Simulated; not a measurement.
# Fe, BLYP: a self-consistent calculation at fixed positions

Program: an electronic-structure code (development build), plane waves with its own PAW datasets. The system is an isolated atom, molecule or cluster in a periodic box.

## Input

Lengths are in Å, energies in eV and positions fractional. Keys for the starting density, mixing and convergence are left out.

```yaml
crystal:
  lattice:
    - [8.222754, 0.0, 0.0]
    - [0.0, 8.07089, 0.0]
    - [0.0, 0.0, 8.236665]
  atoms:
    - { symbol: Fe, position: [0.5, 0.5, 0.5], spin: 4.0 }
kpoints:
  mp_grid: { grid: [1, 1, 1], shift: [0.0, 0.0, 0.0] }
magnetization:
  spin_polarized: true
scf:
  occupations: { method: fermi_dirac, width: 0.0131 }
hamiltonian:
  pseudopotentials: { kind: paw }
  xc: blyp
basis:
  ecutwfc: 420
```

## Result

- Free energy: -4484.2131 eV per cell, -4484.2131 eV per atom (its zero depends on the PAW datasets)
- Energy extrapolated to zero smearing: -4484.2127 eV per cell
- Valence electrons: 16
- k-points at the start of the run: 1
- Spin: collinear
- Total spin moment of the cell: about 4.0 μB

Electrons near each atom are the smooth valence density's integral over a sphere (radii in Å: Fe 1.40). The spheres may overlap, only waves up to 11 Å⁻¹ are summed, and the values aren't ionic charges. The spin moments are the program's own, from other spheres that don't overlap.

| Atom | Electrons | Spin moment, μB |
|---|---|---|
| Fe 1 | 14.70 | 4.00 |

Long-wave Fourier components of the smooth valence density, as its integral over the cell times exp(-iG·r), in electrons:

| h k l | d, Å | Re | Im |
|---|---|---|---|
| 0 0 1 | 8.237 | -15.1 | 0.00 |
| 1 0 0 | 8.223 | -15.1 | 0.00 |
| 0 1 0 | 8.071 | -15.0 | 0.00 |
| 1 0 1 | 5.819 | 14.3 | 0.00 |
| 1 0 -1 | 5.819 | 14.3 | 0.00 |
| 0 1 1 | 5.765 | 14.2 | 0.00 |
| 0 1 -1 | 5.765 | 14.2 | 0.00 |
| 1 1 0 | 5.760 | 14.2 | 0.00 |
| 1 -1 0 | 5.760 | 14.2 | 0.00 |
| 1 1 1 | 4.720 | -13.6 | 0.00 |
| 1 1 -1 | 4.720 | -13.6 | 0.00 |
| 1 -1 1 | 4.720 | -13.6 | 0.00 |
| 1 -1 -1 | 4.720 | -13.6 | 0.00 |
| 0 0 2 | 4.118 | 13.1 | 0.00 |

This state isn't known to be the ground state.
